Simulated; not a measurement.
# Na4Ag2Sb2, r2SCAN: a self-consistent calculation at fixed positions

Program: an electronic-structure code (development build), plane waves with its own PAW datasets. The cell is strained, with displaced atoms. It was generated, and needn't be a real material.

## Input

Lengths are in Å, energies in eV and positions fractional. Keys for the starting density, mixing and convergence are left out.

```yaml
crystal:
  lattice:
    - [4.503846, 4.092242, -0.030673]
    - [4.567716, -4.167338, 0.02345]
    - [0.004487, 0.039536, -5.410766]
  atoms:
    - { symbol: Na, position: [0.726189, 0.992514, 0.750824] }
    - { symbol: Na, position: [0.312951, 0.025712, 0.24293] }
    - { symbol: Na, position: [0.982486, 0.744408, 0.235454] }
    - { symbol: Na, position: [0.089613, 0.298599, 0.729735] }
    - { symbol: Ag, position: [0.516329, 0.536606, 0.940742] }
    - { symbol: Ag, position: [0.473845, 0.486705, 0.457053] }
    - { symbol: Sb, position: [0.234717, 0.742316, 0.761802] }
    - { symbol: Sb, position: [0.720185, 0.214598, 0.242744] }
kpoints:
  mp_grid: { grid: [3, 3, 4], shift: [0.0, 0.5, 0.5] }
magnetization:
  spin_polarized: false
scf:
  occupations: { method: fermi_dirac }
  lower_state_search: "off"
hamiltonian:
  pseudopotentials: { kind: paw }
  xc: r2scan
basis:
  ecutwfc: 500
```

## Result

- Free energy: -34162.0790 eV per cell, -4270.2599 eV per atom (its zero depends on the PAW datasets)
- Energy extrapolated to zero smearing: -34162.0785 eV per cell
- Valence electrons: 104
- k-points at the start of the run: 18
- Spin: not polarised

Electrons near each atom are the smooth valence density's integral over a sphere (radii in Å: Na 1.40, Ag 1.40, Sb 1.40). The spheres may overlap, only waves up to 11 Å⁻¹ are summed, and the values aren't ionic charges.

| Atom | Electrons |
|---|---|
| Na 1 | 8.27 |
| Na 2 | 8.30 |
| Na 3 | 8.26 |
| Na 4 | 8.24 |
| Ag 5 | 18.37 |
| Ag 6 | 18.30 |
| Sb 7 | 13.49 |
| Sb 8 | 13.33 |

Long-wave Fourier components of the smooth valence density, as the integral over the cell of the density times exp(-iG·r), in electrons:

| h k l | d, Å | Re | Im |
|---|---|---|---|
| 0 1 0 | 6.156 | -18.0 | 2.21 |
| 1 0 0 | 6.058 | -24.4 | -4.09 |
| 0 0 1 | 5.410 | 1.08 | 1.56 |
| 1 1 0 | 4.535 | 40.0 | 8.73 |
| 1 -1 0 | 4.129 | 7.51 | 2.97 |
| 0 1 -1 | 4.082 | 12.2 | 12.5 |
| 1 0 1 | 4.058 | 11.4 | 6.06 |
| 0 1 1 | 4.046 | -9.10 | 0.12 |
| 1 0 -1 | 4.013 | -11.1 | 1.52 |
| 1 1 1 | 3.479 | 4.49 | -6.27 |
| 1 1 -1 | 3.473 | -2.87 | -6.14 |
| 1 -1 1 | 3.305 | -28.3 | 2.29 |
| 1 -1 -1 | 3.261 | 24.4 | -4.55 |
| 0 2 0 | 3.078 | 7.91 | -6.48 |

This state isn't known to be the ground state.
